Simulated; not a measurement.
# Te4CdAl2, HSE06: a self-consistent calculation at fixed positions

Program: an electronic-structure code (development build), plane waves with its own PAW datasets. The cell is strained, with displaced atoms. It was generated, and needn't be a real material.

## Input

Lengths are in Å, energies in eV and positions fractional. Keys for the starting density, mixing and convergence are left out.

```yaml
crystal:
  lattice:
    - [0.127783, 5.752327, -0.098238]
    - [6.15791, 0.127783, -0.169145]
    - [3.314637, 3.039829, -6.215008]
  atoms:
    - { symbol: Te, position: [0.381307, 0.373009, 0.718607] }
    - { symbol: Te, position: [0.583695, 0.12483, 0.264215] }
    - { symbol: Te, position: [0.896217, 0.88581, 0.75488] }
    - { symbol: Te, position: [0.157524, 0.650535, 0.247674] }
    - { symbol: Cd, position: [0.986661, 0.973872, 0.007513] }
    - { symbol: Al, position: [0.78408, 0.211554, 0.50248] }
    - { symbol: Al, position: [0.531182, 0.478614, 0.990863] }
kpoints:
  mp_grid: { grid: [2, 2, 2], shift: [0, 0, 0] }
magnetization:
  spin_polarized: false
scf:
  occupations: { method: fermi_dirac }
hamiltonian:
  pseudopotentials: { kind: paw }
  xc: hse06
basis:
  ecutwfc: 420
```

## Result

The hybrid ran on the mesh above. Its free energy and density were then corrected to a 4×4×3 mesh, by adding the change that a PBE run showed between the two meshes.

- Free energy: -37273.0814 eV per cell, -5324.7259 eV per atom (its zero depends on the PAW datasets)
- Valence electrons: 90
- k-points at the start of the run: 8
- Spin: not polarised

Electrons near each atom are the smooth valence density's integral over a sphere (radii in Å: Te 1.40, Cd 1.40, Al 1.40). The spheres may overlap, only waves up to 11 Å⁻¹ are summed, and the values aren't ionic charges.

| Atom | Electrons |
|---|---|
| Te 1 | 14.17 |
| Te 2 | 14.29 |
| Te 3 | 14.42 |
| Te 4 | 14.22 |
| Cd 5 | 19.06 |
| Al 6 | 2.10 |
| Al 7 | 2.09 |

Long-wave Fourier components of the smooth valence density, as the integral over the cell of the density times exp(-iG·r), in electrons:

| h k l | d, Å | Re | Im |
|---|---|---|---|
| 0 0 1 | 6.072 | 14.5 | -0.91 |
| 0 1 1 | 5.609 | 18.6 | 5.89 |
| 0 1 0 | 5.367 | 18.1 | 1.62 |
| 1 0 1 | 5.259 | 14.9 | 5.63 |
| 1 0 0 | 5.132 | 12.5 | -2.05 |
| 1 1 1 | 4.287 | 15.3 | 1.88 |
| 1 -1 0 | 4.113 | 16.1 | -5.05 |
| 1 1 2 | 3.609 | 15.0 | -39.6 |
| 0 1 2 | 3.469 | 9.96 | 3.89 |
| 1 -1 -1 | 3.428 | 15.9 | -41.9 |
| 1 1 0 | 3.405 | 19.0 | 44.1 |
| 1 -1 1 | 3.384 | 13.7 | 38.9 |
| 1 0 2 | 3.360 | 11.7 | 5.82 |
| 0 1 -1 | 3.299 | 12.6 | 6.24 |

This state isn't known to be the ground state.
